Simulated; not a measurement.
# Al2Se6, r2SCAN: a self-consistent calculation at fixed positions

Program: an electronic-structure code (development build), plane waves with its own PAW datasets. The cell is disordered. It was generated, and needn't be a real material.

## Input

Lengths are in Å, energies in eV and positions fractional. Keys for the starting density, mixing and convergence are left out.

```yaml
crystal:
  lattice:
    - [5.766741, 0.527189, 0.104126]
    - [0.125865, 5.609022, 0.355263]
    - [0.613692, -0.157801, 6.059946]
  atoms:
    - { symbol: Al, position: [0.193735, 0.050376, 0.657654] }
    - { symbol: Al, position: [0.629358, 0.280281, 0.649697] }
    - { symbol: Se, position: [0.07025, 0.577075, 0.819785] }
    - { symbol: Se, position: [0.598556, 0.90709, 0.325942] }
    - { symbol: Se, position: [0.122972, 0.956334, 0.174883] }
    - { symbol: Se, position: [0.763447, 0.3687, 0.17539] }
    - { symbol: Se, position: [0.208186, 0.465484, 0.351114] }
    - { symbol: Se, position: [0.528852, 0.730998, 0.891919] }
kpoints:
  mp_grid: { grid: [3, 3, 3], shift: [0.5, 0.0, 0.5] }
magnetization:
  spin_polarized: false
scf:
  occupations: { method: fermi_dirac }
  lower_state_search: "off"
hamiltonian:
  pseudopotentials: { kind: paw }
  xc: r2scan
basis:
  ecutwfc: 500
```

## Result

- Free energy: -33945.3843 eV per cell, -4243.1730 eV per atom (its zero depends on the PAW datasets)
- Energy extrapolated to zero smearing: -33945.2740 eV per cell
- Valence electrons: 102
- k-points at the start of the run: 14
- Spin: not polarised

Electrons near each atom are the smooth valence density's integral over a sphere (radii in Å: Al 1.40, Se 1.40). The spheres may overlap, only waves up to 11 Å⁻¹ are summed, and the values aren't ionic charges.

| Atom | Electrons |
|---|---|
| Al 1 | 1.60 |
| Al 2 | 1.54 |
| Se 3 | 14.69 |
| Se 4 | 14.73 |
| Se 5 | 14.68 |
| Se 6 | 14.69 |
| Se 7 | 14.71 |
| Se 8 | 14.73 |

Long-wave Fourier components of the smooth valence density, as its integral over the cell times exp(-iG·r), in electrons:

| h k l | d, Å | Re | Im |
|---|---|---|---|
| 0 0 1 | 6.050 | 12.9 | -24.7 |
| 1 0 0 | 5.718 | 1.71 | -5.09 |
| 0 1 0 | 5.583 | -10.8 | 16.5 |
| 1 0 1 | 4.410 | 6.78 | 5.03 |
| 1 1 0 | 4.235 | -6.46 | -6.78 |
| 0 1 1 | 4.158 | -15.7 | -4.19 |
| 0 1 -1 | 4.050 | 11.2 | 21.8 |
| 1 0 -1 | 3.941 | -0.94 | 5.29 |
| 1 -1 0 | 3.791 | -17.1 | 15.4 |
| 1 1 1 | 3.651 | 8.47 | -26.3 |
| 1 1 -1 | 3.313 | 17.5 | -9.75 |
| 1 -1 1 | 3.297 | -3.56 | -11.7 |
| 1 -1 -1 | 3.134 | 0.73 | -9.14 |
| 0 0 2 | 3.025 | -27.2 | 20.1 |

This state isn't known to be the ground state.
